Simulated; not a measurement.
# S4Nb2Na2, r2SCAN: a self-consistent calculation at fixed positions

Program: an electronic-structure code (development build), plane waves with its own PAW datasets. The cell is a known structure type with other elements put in, at an estimated volume. It was generated, and needn't be a real material.

## Input

Lengths are in Å, energies in eV and positions fractional. Keys for the starting density, mixing and convergence are left out.

```yaml
crystal:
  lattice:
    - [1.678596, 2.90741, 0.0]
    - [-1.678596, 2.90741, 0.0]
    - [0.0, 0.0, 14.840799]
  atoms:
    - { symbol: S, position: [0.3333, 0.3334, 0.141] }
    - { symbol: S, position: [0.6666, 0.6667, 0.641] }
    - { symbol: S, position: [0.3333, 0.3334, 0.359] }
    - { symbol: S, position: [0.6667, 0.6667, 0.859] }
    - { symbol: Nb, position: [0.0, 0.0, 0.25] }
    - { symbol: Nb, position: [0.0, 0.0, 0.75] }
    - { symbol: Na, position: [0.0, 0.0, 0.0] }
    - { symbol: Na, position: [0.0, 0.0, 0.5] }
kpoints:
  mp_grid: { grid: [6, 6, 2], shift: [0.0, 0.0, 0.0] }
magnetization:
  spin_polarized: false
scf:
  occupations: { method: fermi_dirac }
  lower_state_search: "off"
hamiltonian:
  pseudopotentials: { kind: paw }
  xc: r2scan
basis:
  ecutwfc: 500
```

## Result

- Free energy: -15739.0283 eV per cell, -1967.3785 eV per atom (its zero depends on the PAW datasets)
- Energy extrapolated to zero smearing: -15739.0265 eV per cell
- Valence electrons: 68
- k-points at the start of the run: 26
- Spin: not polarised

Electrons near each atom are the smooth valence density's integral over a sphere (radii in Å: S 1.32, Nb 1.40, Na 1.40). The spheres may overlap, only waves up to 11 Å⁻¹ are summed, and the values aren't ionic charges.

| Atom | Electrons |
|---|---|
| S 1 | 5.52 |
| S 2 | 5.52 |
| S 3 | 5.52 |
| S 4 | 5.52 |
| Nb 5 | 11.36 |
| Nb 6 | 11.36 |
| Na 7 | 8.32 |
| Na 8 | 8.32 |

Long-wave Fourier components of the smooth valence density, as its integral over the cell times exp(-iG·r), in electrons:

| h k l | d, Å | Re | Im |
|---|---|---|---|
| 0 0 2 | 7.420 | -10.5 | 0.00 |
| 0 0 4 | 3.710 | 17.6 | 0.00 |
| 0 1 0 | 2.907 | 21.2 | 0.00 |
| 1 0 0 | 2.907 | 21.2 | 0.00 |
| 1 1 0 | 2.907 | 21.2 | 0.00 |
| 0 1 1 | 2.853 | -6.44 | 0.00 |
| 0 1 -1 | 2.853 | 6.44 | 0.00 |
| 1 0 1 | 2.853 | -6.44 | 0.00 |
| 1 0 -1 | 2.853 | 6.44 | 0.00 |
| 1 1 1 | 2.853 | 6.44 | 0.00 |
| 1 1 -1 | 2.853 | -6.44 | 0.00 |
| 0 1 2 | 2.707 | 1.74 | 0.00 |
| 0 1 -2 | 2.707 | 1.74 | 0.00 |
| 1 0 2 | 2.707 | 1.74 | 0.00 |

This state isn't known to be the ground state.
